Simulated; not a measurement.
# RbNbCl3, r2SCAN: a self-consistent calculation at fixed positions

Program: an electronic-structure code (development build), plane waves with its own PAW datasets. The cell is a known structure type with other elements put in, at an estimated volume. It was generated, and needn't be a real material.

## Input

Lengths are in Å, energies in eV and positions fractional. Keys for the starting density, mixing and convergence are left out.

```yaml
crystal:
  lattice:
    - [-4.69863366, 0.0, 0.0]
    - [0.0, -3.42687167, 3.45137994]
    - [0.0, 3.42687167, 3.45137994]
  atoms:
    - { symbol: Rb, position: [0.0, 0.0, 0.0] }
    - { symbol: Nb, position: [0.5, 0.5206, 0.5206] }
    - { symbol: Cl, position: [0.0, 0.4644, 0.4644] }
    - { symbol: Cl, position: [0.5, 0.9632, 0.4906] }
    - { symbol: Cl, position: [0.5, 0.4906, 0.9632] }
kpoints:
  mp_grid: { grid: [4, 4, 4], shift: [0.5, 0.0, 0.0] }
magnetization:
  spin_polarized: false
scf:
  occupations: { method: fermi_dirac }
  lower_state_search: "off"
hamiltonian:
  pseudopotentials: { kind: paw }
  xc: r2scan
basis:
  ecutwfc: 500
```

## Result

- Free energy: -11097.6248 eV per cell, -2219.5250 eV per atom (its zero depends on the PAW datasets)
- Energy extrapolated to zero smearing: -11097.5773 eV per cell
- Valence electrons: 43
- k-points at the start of the run: 14
- Spin: not polarised

Electrons near each atom are the smooth valence density's integral over a sphere (radii in Å: Rb 1.40, Nb 1.40, Cl 1.28). The spheres may overlap, only waves up to 11 Å⁻¹ are summed, and the values aren't ionic charges.

| Atom | Electrons |
|---|---|
| Rb 1 | 7.47 |
| Nb 2 | 11.93 |
| Cl 3 | 6.44 |
| Cl 4 | 6.50 |
| Cl 5 | 6.50 |

Long-wave Fourier components of the smooth valence density, as its integral over the cell times exp(-iG·r), in electrons:

| h k l | d, Å | Re | Im |
|---|---|---|---|
| 0 0 1 | 4.864 | -8.83 | 1.00 |
| 0 1 0 | 4.864 | -8.83 | 1.00 |
| 1 0 0 | 4.699 | -8.76 | 0.00 |
| 0 1 1 | 3.451 | 8.18 | -2.68 |
| 0 1 -1 | 3.427 | 8.62 | 0.00 |
| 1 0 1 | 3.379 | 8.50 | -2.64 |
| 1 0 -1 | 3.379 | 8.50 | 2.64 |
| 1 1 0 | 3.379 | 8.50 | -2.64 |
| 1 -1 0 | 3.379 | 8.50 | 2.64 |
| 1 1 1 | 2.782 | 6.53 | 4.86 |
| 1 -1 -1 | 2.782 | 6.53 | -4.86 |
| 1 1 -1 | 2.769 | 6.70 | 0.00 |
| 1 -1 1 | 2.769 | 6.70 | 0.00 |
| 0 0 2 | 2.432 | 14.7 | 1.05 |

This state isn't known to be the ground state.
